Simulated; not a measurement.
# Sn2Cd2H8Li4, LDA: a self-consistent calculation at fixed positions

Program: an electronic-structure code (development build), plane waves with its own PAW datasets. The cell is a known structure type with other elements put in, at an estimated volume. It was generated, and needn't be a real material.

## Input

Lengths are in Å, energies in eV and positions fractional. Keys for the starting density, mixing and convergence are left out.

```yaml
crystal:
  lattice:
    - [6.858848, 0.0, 0.0]
    - [0.0, 6.007818, 0.0]
    - [0.0, 0.0, 5.594158]
  atoms:
    - { symbol: Sn, position: [0.5, 0.16993, 0.80797] }
    - { symbol: Sn, position: [0.0, 0.83007, 0.30797] }
    - { symbol: Cd, position: [0.5, 0.84284, 0.30459] }
    - { symbol: Cd, position: [0.0, 0.15716, 0.80459] }
    - { symbol: H, position: [0.5, 0.18476, 0.1754] }
    - { symbol: H, position: [0.0, 0.81524, 0.6754] }
    - { symbol: H, position: [0.5, 0.84406, 0.6973] }
    - { symbol: H, position: [0.0, 0.15594, 0.1973] }
    - { symbol: H, position: [0.25928, 0.3368, 0.6806] }
    - { symbol: H, position: [0.24072, 0.6632, 0.1806] }
    - { symbol: H, position: [0.74072, 0.3368, 0.6806] }
    - { symbol: H, position: [0.75928, 0.6632, 0.1806] }
    - { symbol: Li, position: [0.2453, 0.3324, 0.304] }
    - { symbol: Li, position: [0.2547, 0.6676, 0.804] }
    - { symbol: Li, position: [0.7547, 0.3324, 0.304] }
    - { symbol: Li, position: [0.7453, 0.6676, 0.804] }
kpoints:
  mp_grid: { grid: [3, 3, 3], shift: [0.5, 0.5, 0.0] }
magnetization:
  spin_polarized: false
scf:
  occupations: { method: gaussian, width: 0.1748 }
  lower_state_search: "off"
hamiltonian:
  pseudopotentials: { kind: paw }
  xc: lda
basis:
  ecutwfc: 420
```

## Result

- Free energy: -28922.5863 eV per cell, -1807.6616 eV per atom (its zero depends on the PAW datasets)
- Energy extrapolated to zero smearing: -28922.5515 eV per cell
- Valence electrons: 88
- k-points at the start of the run: 8
- Spin: not polarised

Electrons near each atom are the smooth valence density's integral over a sphere (radii in Å: Sn 1.40, Cd 1.40, H 0.66, Li 1.40). The spheres may overlap, only waves up to 11 Å⁻¹ are summed, and the values aren't ionic charges.

| Atom | Electrons |
|---|---|
| Sn 1 | 12.25 |
| Sn 2 | 12.25 |
| Cd 3 | 18.72 |
| Cd 4 | 18.72 |
| H 5 | 0.58 |
| H 6 | 0.58 |
| H 7 | 0.58 |
| H 8 | 0.58 |
| H 9 | 0.59 |
| H 10 | 0.59 |
| H 11 | 0.59 |
| H 12 | 0.59 |
| Li 13 | 2.53 |
| Li 14 | 2.53 |
| Li 15 | 2.53 |
| Li 16 | 2.53 |

Long-wave Fourier components of the smooth valence density, as its integral over the cell times exp(-iG·r), in electrons:

| h k l | d, Å | Re | Im |
|---|---|---|---|
| 0 1 0 | 6.008 | 26.0 | 0.00 |
| 1 1 0 | 4.519 | 0.00 | -8.84 |
| 1 -1 0 | 4.519 | 0.00 | 8.84 |
| 1 0 1 | 4.335 | 3.29 | 10.6 |
| 1 0 -1 | 4.335 | 3.29 | -10.6 |
| 0 1 1 | 4.094 | 34.5 | -12.7 |
| 0 1 -1 | 4.094 | -34.5 | -12.7 |
| 1 1 1 | 3.515 | 2.35 | 7.01 |
| 1 1 -1 | 3.515 | 2.35 | -7.01 |
| 1 -1 1 | 3.515 | 2.35 | 7.01 |
| 1 -1 -1 | 3.515 | 2.35 | -7.01 |
| 2 0 0 | 3.429 | 39.8 | 0.00 |
| 0 2 0 | 3.004 | -25.7 | 0.00 |
| 2 1 0 | 2.978 | 28.8 | 0.00 |

This state isn't known to be the ground state.
